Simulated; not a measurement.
# PaNa3F8, r2SCAN: a self-consistent calculation at fixed positions

Program: an electronic-structure code (development build), plane waves with its own PAW datasets. The cell is strained, with displaced atoms. It was generated, and needn't be a real material.

## Input

Lengths are in Å, energies in eV and positions fractional. Keys for the starting density, mixing and convergence are left out.

```yaml
crystal:
  lattice:
    - [-0.058429, 5.758056, 0.015867]
    - [5.617867, -0.058429, 0.063495]
    - [2.716427, 2.833998, -5.400238]
  atoms:
    - { symbol: Pa, position: [0.006858, 0.006202, 0.981279] }
    - { symbol: Na, position: [0.249071, 0.754041, 0.502952] }
    - { symbol: Na, position: [0.747497, 0.243035, 0.502747] }
    - { symbol: Na, position: [0.488117, 0.491376, 0.010768] }
    - { symbol: F, position: [0.34858, 0.344025, 0.766854] }
    - { symbol: F, position: [0.347923, 0.88684, 0.772747] }
    - { symbol: F, position: [0.882758, 0.888143, 0.7684] }
    - { symbol: F, position: [0.887064, 0.339484, 0.768637] }
    - { symbol: F, position: [0.644349, 0.116888, 0.229988] }
    - { symbol: F, position: [0.630998, 0.644738, 0.24535] }
    - { symbol: F, position: [0.119418, 0.649858, 0.232247] }
    - { symbol: F, position: [0.093338, 0.106692, 0.240668] }
kpoints:
  mp_grid: { grid: [4, 4, 4], shift: [0.5, 0.0, 0.5] }
magnetization:
  spin_polarized: false
scf:
  occupations: { method: cold, width: 0.0151 }
  lower_state_search: "off"
hamiltonian:
  pseudopotentials: { kind: paw }
  xc: r2scan
basis:
  ecutwfc: 500
```

## Result

- Free energy: -24620.9332 eV per cell, -2051.7444 eV per atom (its zero depends on the PAW datasets)
- Energy extrapolated to zero smearing: -24620.9332 eV per cell
- Valence electrons: 96
- k-points at the start of the run: 32
- Spin: not polarised

Electrons near each atom are the smooth valence density's integral over a sphere (radii in Å: Pa 1.40, Na 1.40, F 0.96). The spheres may overlap, only waves up to 11 Å⁻¹ are summed, and the values aren't ionic charges.

| Atom | Electrons |
|---|---|
| Pa 1 | 9.61 |
| Na 2 | 8.23 |
| Na 3 | 8.24 |
| Na 4 | 8.21 |
| F 5 | 6.74 |
| F 6 | 6.75 |
| F 7 | 6.76 |
| F 8 | 6.75 |
| F 9 | 6.72 |
| F 10 | 6.71 |
| F 11 | 6.72 |
| F 12 | 6.73 |

Long-wave Fourier components of the smooth valence density, as its integral over the cell times exp(-iG·r), in electrons:

| h k l | d, Å | Re | Im |
|---|---|---|---|
| 0 0 1 | 5.439 | 6.15 | 0.49 |
| 1 0 0 | 5.101 | 4.50 | -1.07 |
| 1 0 1 | 5.076 | 4.96 | 0.80 |
| 0 1 0 | 5.038 | 5.99 | -1.19 |
| 0 1 1 | 4.944 | 5.29 | 1.26 |
| 1 -1 0 | 4.062 | 0.06 | 1.41 |
| 1 1 1 | 3.979 | 0.24 | -0.66 |
| 1 -1 1 | 3.274 | 25.5 | 0.35 |
| 1 1 0 | 3.243 | 27.8 | 0.69 |
| 1 -1 -1 | 3.235 | 24.2 | 0.04 |
| 1 1 2 | 3.180 | 25.7 | 0.40 |
| 0 1 -1 | 3.079 | -5.57 | -2.37 |
| 1 0 -1 | 3.076 | -4.89 | -2.39 |
| 1 0 2 | 3.060 | -4.86 | 1.39 |

This state isn't known to be the ground state.
